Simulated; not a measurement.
# LuTl2, r2SCANh: a self-consistent calculation at fixed positions

Program: an electronic-structure code (development build), plane waves with its own PAW datasets. The cell is a known structure type with other elements put in, at an estimated volume. It was generated, and needn't be a real material.

## Input

Lengths are in Å, energies in eV and positions fractional. Keys for the starting density, mixing and convergence are left out.

```yaml
crystal:
  lattice:
    - [4.982698, 0.0, 0.0]
    - [-2.491349, 4.315145, 0.0]
    - [0.0, 0.0, 3.569152]
  atoms:
    - { symbol: Lu, position: [0.0, 0.0, 0.0] }
    - { symbol: Tl, position: [0.3333, 0.6667, 0.5] }
    - { symbol: Tl, position: [0.6666, 0.3333, 0.5] }
kpoints:
  mp_grid: { grid: [3, 3, 3], shift: [0, 0, 0] }
magnetization:
  spin_polarized: false
scf:
  occupations: { method: fermi_dirac, width: 0.098 }
hamiltonian:
  pseudopotentials: { kind: paw }
  xc: r2scanh
basis:
  ecutwfc: 500
```

## Result

The hybrid ran on the mesh above. Its free energy and density were then corrected to a 4×4×5 mesh, by adding the change that an r2SCAN run showed between the two meshes.

- Free energy: -37657.0894 eV per cell, -12552.3631 eV per atom (its zero depends on the PAW datasets)
- Valence electrons: 51
- k-points at the start of the run: 8
- Spin: not polarised

Electrons near each atom are the smooth valence density's integral over a sphere (radii in Å: Lu 1.40, Tl 1.40). The spheres may overlap, only waves up to 11 Å⁻¹ are summed, and the values aren't ionic charges.

| Atom | Electrons |
|---|---|
| Lu 1 | 22.72 |
| Tl 2 | 11.45 |
| Tl 3 | 11.45 |

Long-wave Fourier components of the smooth valence density, as its integral over the cell times exp(-iG·r), in electrons:

| h k l | d, Å | Re | Im |
|---|---|---|---|
| 0 1 0 | 4.315 | 10.9 | 0.00 |
| 1 0 0 | 4.315 | 10.9 | 0.00 |
| 1 -1 0 | 4.315 | 10.9 | 0.00 |
| 0 0 1 | 3.569 | 2.30 | 0.00 |
| 0 1 1 | 2.750 | 22.4 | 0.00 |
| 0 1 -1 | 2.750 | 22.4 | 0.00 |
| 1 0 1 | 2.750 | 22.4 | 0.00 |
| 1 0 -1 | 2.750 | 22.4 | 0.00 |
| 1 -1 1 | 2.750 | 22.4 | 0.00 |
| 1 -1 -1 | 2.750 | 22.4 | 0.00 |
| 1 1 0 | 2.491 | 26.2 | 0.00 |
| 1 -2 0 | 2.491 | 26.2 | 0.00 |
| 2 -1 0 | 2.491 | 26.2 | 0.01 |
| 0 2 0 | 2.158 | 9.25 | 0.00 |

This state isn't known to be the ground state.
